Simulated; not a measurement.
# P2Pd2SrOs2Si2La, r2SCAN: a self-consistent calculation at fixed positions

Program: an electronic-structure code (development build), plane waves with its own PAW datasets. The cell is a stack of two films. It was generated, and needn't be a real material.

## Input

Lengths are in Å, energies in eV and positions fractional. Keys for the starting density, mixing and convergence are left out.

```yaml
crystal:
  lattice:
    - [4.247924, -0.013962, -0.029858]
    - [0.013962, -4.268807, 0.010678]
    - [-0.070874, -0.025347, 10.080821]
  atoms:
    - { symbol: P, position: [0.935484, 0.335352, 0.411632] }
    - { symbol: P, position: [0.884199, 0.269471, 0.217127] }
    - { symbol: Pd, position: [0.376605, 0.307623, 0.068281] }
    - { symbol: Pd, position: [0.875203, 0.782775, 0.07231] }
    - { symbol: Sr, position: [0.422395, 0.747253, 0.30047] }
    - { symbol: Os, position: [0.114129, 0.935589, 0.541076] }
    - { symbol: Os, position: [0.53105, 0.408042, 0.541571] }
    - { symbol: Si, position: [0.494547, 0.909313, 0.938272] }
    - { symbol: Si, position: [0.527145, 0.90876, 0.70003] }
    - { symbol: La, position: [0.014233, 0.456118, 0.821635] }
kpoints:
  mp_grid: { grid: [4, 4, 2], shift: [0.0, 0.0, 0.0] }
magnetization:
  spin_polarized: false
scf:
  occupations: { method: fermi_dirac, width: 0.0253 }
  lower_state_search: "off"
hamiltonian:
  pseudopotentials: { kind: paw }
  xc: r2scan
basis:
  ecutwfc: 500
```

## Result

- Free energy: -49386.1444 eV per cell, -4938.6144 eV per atom (its zero depends on the PAW datasets)
- Energy extrapolated to zero smearing: -49386.1400 eV per cell
- Valence electrons: 107
- k-points at the start of the run: 20
- Spin: not polarised

Electrons near each atom are the smooth valence density's integral over a sphere (radii in Å: P 1.39, Pd 1.40, Sr 1.40, Os 1.40, Si 1.40, La 1.40). The spheres may overlap, only waves up to 11 Å⁻¹ are summed, and the values aren't ionic charges.

| Atom | Electrons |
|---|---|
| P 1 | 5.55 |
| P 2 | 5.02 |
| Pd 3 | 17.52 |
| Pd 4 | 17.58 |
| Sr 5 | 8.27 |
| Os 6 | 14.96 |
| Os 7 | 14.96 |
| Si 8 | 3.97 |
| Si 9 | 3.58 |
| La 10 | 8.23 |

Long-wave Fourier components of the smooth valence density, as its integral over the cell times exp(-iG·r), in electrons:

| h k l | d, Å | Re | Im |
|---|---|---|---|
| 0 0 1 | 10.080 | 2.60 | -8.88 |
| 0 0 2 | 5.040 | 29.7 | -24.4 |
| 0 1 0 | 4.269 | -5.67 | 0.34 |
| 1 0 0 | 4.247 | -1.53 | -5.55 |
| 0 1 1 | 3.938 | -0.21 | 0.88 |
| 1 0 -1 | 3.934 | 2.16 | 1.43 |
| 0 1 -1 | 3.924 | -6.00 | 2.29 |
| 1 0 1 | 3.895 | 5.04 | 8.65 |
| 0 0 3 | 3.360 | -7.83 | -8.12 |
| 1 0 -2 | 3.271 | -1.94 | -6.02 |
| 0 1 2 | 3.266 | 0.49 | -6.99 |
| 0 1 -2 | 3.249 | 3.27 | -0.46 |
| 1 0 2 | 3.226 | -2.16 | -0.60 |
| 1 1 0 | 3.021 | 3.36 | 11.8 |

This state isn't known to be the ground state.
